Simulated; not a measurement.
# BaMgAs6C2, PBE: a self-consistent calculation at fixed positions

Program: an electronic-structure code (development build), plane waves with its own PAW datasets. The cell is a known structure type with other elements put in, at an estimated volume. It was generated, and needn't be a real material.

## Input

Lengths are in Å, energies in eV and positions fractional. Keys for the starting density, mixing and convergence are left out.

```yaml
crystal:
  lattice:
    - [3.074497, 5.325176, 0.0]
    - [-3.074497, 5.325176, 0.0]
    - [0.0, -3.550117, 6.853508]
  atoms:
    - { symbol: Ba, position: [0.5, 0.5, 0.5] }
    - { symbol: Mg, position: [0.0, 0.0, 0.0] }
    - { symbol: As, position: [0.11145, 0.11147, 0.77328] }
    - { symbol: As, position: [0.55036, 0.11145, 0.77328] }
    - { symbol: As, position: [0.11147, 0.55036, 0.77328] }
    - { symbol: As, position: [0.44964, 0.88853, 0.22672] }
    - { symbol: As, position: [0.88853, 0.88855, 0.22672] }
    - { symbol: As, position: [0.88855, 0.44964, 0.22672] }
    - { symbol: C, position: [0.2606, 0.2606, 0.7818] }
    - { symbol: C, position: [0.7394, 0.7394, 0.2182] }
kpoints:
  mp_grid: { grid: [4, 4, 3], shift: [0.5, 0.5, 0.5] }
magnetization:
  spin_polarized: false
scf:
  occupations: { method: fermi_dirac }
  lower_state_search: "off"
hamiltonian:
  pseudopotentials: { kind: paw }
  xc: pbe
basis:
  ecutwfc: 420
```

## Result

- Free energy: -37496.3515 eV per cell, -3749.6352 eV per atom (its zero depends on the PAW datasets)
- Energy extrapolated to zero smearing: -37496.2837 eV per cell
- Valence electrons: 118
- k-points at the start of the run: 16
- Spin: not polarised

Electrons near each atom are the smooth valence density's integral over a sphere (radii in Å: Ba 1.40, Mg 1.40, As 1.40, C 1.06). The spheres may overlap, only waves up to 11 Å⁻¹ are summed, and the values aren't ionic charges.

| Atom | Electrons |
|---|---|
| Ba 1 | 7.34 |
| Mg 2 | 9.39 |
| As 3 | 14.91 |
| As 4 | 14.92 |
| As 5 | 14.92 |
| As 6 | 14.92 |
| As 7 | 14.91 |
| As 8 | 14.92 |
| C 9 | 5.61 |
| C 10 | 5.61 |

Long-wave Fourier components of the smooth valence density, as its integral over the cell times exp(-iG·r), in electrons:

| h k l | d, Å | Re | Im |
|---|---|---|---|
| 0 0 1 | 6.854 | 14.7 | 0.00 |
| 0 1 0 | 5.155 | 16.5 | 0.00 |
| 1 1 -1 | 5.155 | 16.5 | 0.00 |
| 1 0 0 | 5.155 | 16.5 | 0.00 |
| 0 1 -1 | 4.729 | -14.0 | 0.00 |
| 1 0 -1 | 4.729 | -14.0 | 0.00 |
| 1 1 0 | 4.729 | -14.0 | 0.00 |
| 0 1 1 | 3.698 | 41.6 | 0.00 |
| 1 1 -2 | 3.698 | 41.6 | 0.00 |
| 1 0 1 | 3.698 | 41.6 | 0.00 |
| 0 0 2 | 3.427 | -55.7 | 0.00 |
| 0 1 -2 | 3.255 | -16.0 | 0.00 |
| 1 0 -2 | 3.255 | -16.0 | 0.00 |
| 1 1 1 | 3.255 | -16.0 | 0.00 |

This state isn't known to be the ground state.
